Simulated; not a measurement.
# CoTh, HSE06: a self-consistent calculation at fixed positions

Program: an electronic-structure code (development build), plane waves with its own PAW datasets. The cell is a known structure type with other elements put in, at an estimated volume. It was generated, and needn't be a real material.

## Input

Lengths are in Å, energies in eV and positions fractional. Keys for the starting density, mixing and convergence are left out.

```yaml
crystal:
  lattice:
    - [3.622885, 0.0, 0.0]
    - [0.0, 3.622885, 0.0]
    - [0.0, 0.0, 3.622885]
  atoms:
    - { symbol: Co, position: [0.0, 0.0, 0.0] }
    - { symbol: Th, position: [0.5, 0.5, 0.5] }
kpoints:
  mp_grid: { grid: [3, 3, 3], shift: [0, 0, 0] }
magnetization:
  spin_polarized: false
scf:
  occupations: { method: fermi_dirac }
hamiltonian:
  pseudopotentials: { kind: paw }
  xc: hse06
basis:
  ecutwfc: 420
```

## Result

The hybrid ran on the mesh above. Its free energy and density were then corrected to a 5×5×5 mesh, by adding the change that a PBE run showed between the two meshes.

- Free energy: -18359.1581 eV per cell, -9179.5790 eV per atom (its zero depends on the PAW datasets)
- Valence electrons: 29
- k-points at the start of the run: 4
- Spin: not polarised

Electrons near each atom are the smooth valence density's integral over a sphere (radii in Å: Co 1.39, Th 1.40). The spheres may overlap, only waves up to 11 Å⁻¹ are summed, and the values aren't ionic charges.

| Atom | Electrons |
|---|---|
| Co 1 | 16.43 |
| Th 2 | 8.55 |

Long-wave Fourier components of the smooth valence density, as the integral over the cell of the density times exp(-iG·r), in electrons:

| h k l | d, Å | Re | Im |
|---|---|---|---|
| 0 0 1 | 3.623 | 8.58 | 0.00 |
| 0 1 0 | 3.623 | 8.58 | 0.00 |
| 1 0 0 | 3.623 | 8.58 | 0.00 |
| 0 1 1 | 2.562 | 14.1 | 0.00 |
| 0 1 -1 | 2.562 | 14.1 | 0.00 |
| 1 0 1 | 2.562 | 14.1 | 0.00 |
| 1 0 -1 | 2.562 | 14.1 | 0.00 |
| 1 1 0 | 2.562 | 14.1 | 0.00 |
| 1 -1 0 | 2.562 | 14.1 | 0.00 |
| 1 1 1 | 2.092 | 8.56 | 0.00 |
| 1 1 -1 | 2.092 | 8.56 | 0.00 |
| 1 -1 1 | 2.092 | 8.56 | 0.00 |
| 1 -1 -1 | 2.092 | 8.56 | 0.00 |
| 0 0 2 | 1.811 | 9.29 | 0.00 |

A later search on this cell and these settings reached a state 193 meV per atom lower, so the state above isn't the ground state. Spin polarisation was switched off, and a magnetic state may lie much lower.
